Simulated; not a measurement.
# Al2Sn2, PBE: a self-consistent calculation at fixed positions

Program: an electronic-structure code (development build), plane waves with its own PAW datasets. The cell is a known structure type with other elements put in, then strained and with its atoms displaced. It was generated, and needn't be a real material.

## Input

Lengths are in Å, energies in eV and positions fractional. Keys for the starting density, mixing and convergence are left out.

```yaml
crystal:
  lattice:
    - [2.02831, 3.574737, 0.001973]
    - [-2.075384, 3.601914, 0.036482]
    - [-0.045699, 0.029401, 5.5573]
  atoms:
    - { symbol: Al, position: [0.975845, 0.978615, 0.02242] }
    - { symbol: Al, position: [0.979148, 0.000672, 0.482076] }
    - { symbol: Sn, position: [0.354796, 0.383815, 0.242266] }
    - { symbol: Sn, position: [0.672465, 0.665144, 0.74353] }
kpoints:
  mp_grid: { grid: [5, 5, 3], shift: [0.0, 0.0, 0.0] }
magnetization:
  spin_polarized: false
scf:
  occupations: { method: fermi_dirac }
  lower_state_search: "off"
hamiltonian:
  pseudopotentials: { kind: paw }
  xc: pbe
basis:
  ecutwfc: 420
```

## Result

- Free energy: -13121.6228 eV per cell, -3280.4057 eV per atom (its zero depends on the PAW datasets)
- Energy extrapolated to zero smearing: -13121.5839 eV per cell
- Valence electrons: 34
- k-points at the start of the run: 38
- Spin: not polarised

Electrons near each atom are the smooth valence density's integral over a sphere (radii in Å: Al 1.40, Sn 1.40). The spheres may overlap, only waves up to 11 Å⁻¹ are summed, and the values aren't ionic charges.

| Atom | Electrons |
|---|---|
| Al 1 | 2.37 |
| Al 2 | 2.31 |
| Sn 3 | 12.55 |
| Sn 4 | 12.38 |

Long-wave Fourier components of the smooth valence density, as its integral over the cell times exp(-iG·r), in electrons:

| h k l | d, Å | Re | Im |
|---|---|---|---|
| 0 0 1 | 5.556 | 0.09 | -0.47 |
| 1 1 0 | 3.588 | -3.75 | 1.80 |
| 0 1 0 | 3.582 | -9.88 | 1.95 |
| 1 0 0 | 3.542 | -8.25 | 1.13 |
| 0 1 1 | 3.038 | -12.7 | 1.31 |
| 1 1 1 | 3.029 | 15.4 | -3.09 |
| 1 1 -1 | 3.000 | -15.0 | 4.60 |
| 1 0 -1 | 2.999 | 13.5 | -1.61 |
| 0 1 -1 | 2.984 | 12.2 | -2.24 |
| 1 0 1 | 2.974 | -13.6 | 0.42 |
| 0 0 2 | 2.778 | -14.6 | -1.39 |
| 0 1 2 | 2.216 | 7.29 | -0.45 |
| 1 1 2 | 2.208 | 3.52 | -0.57 |
| 1 0 -2 | 2.196 | 6.18 | -1.11 |

This state isn't known to be the ground state.
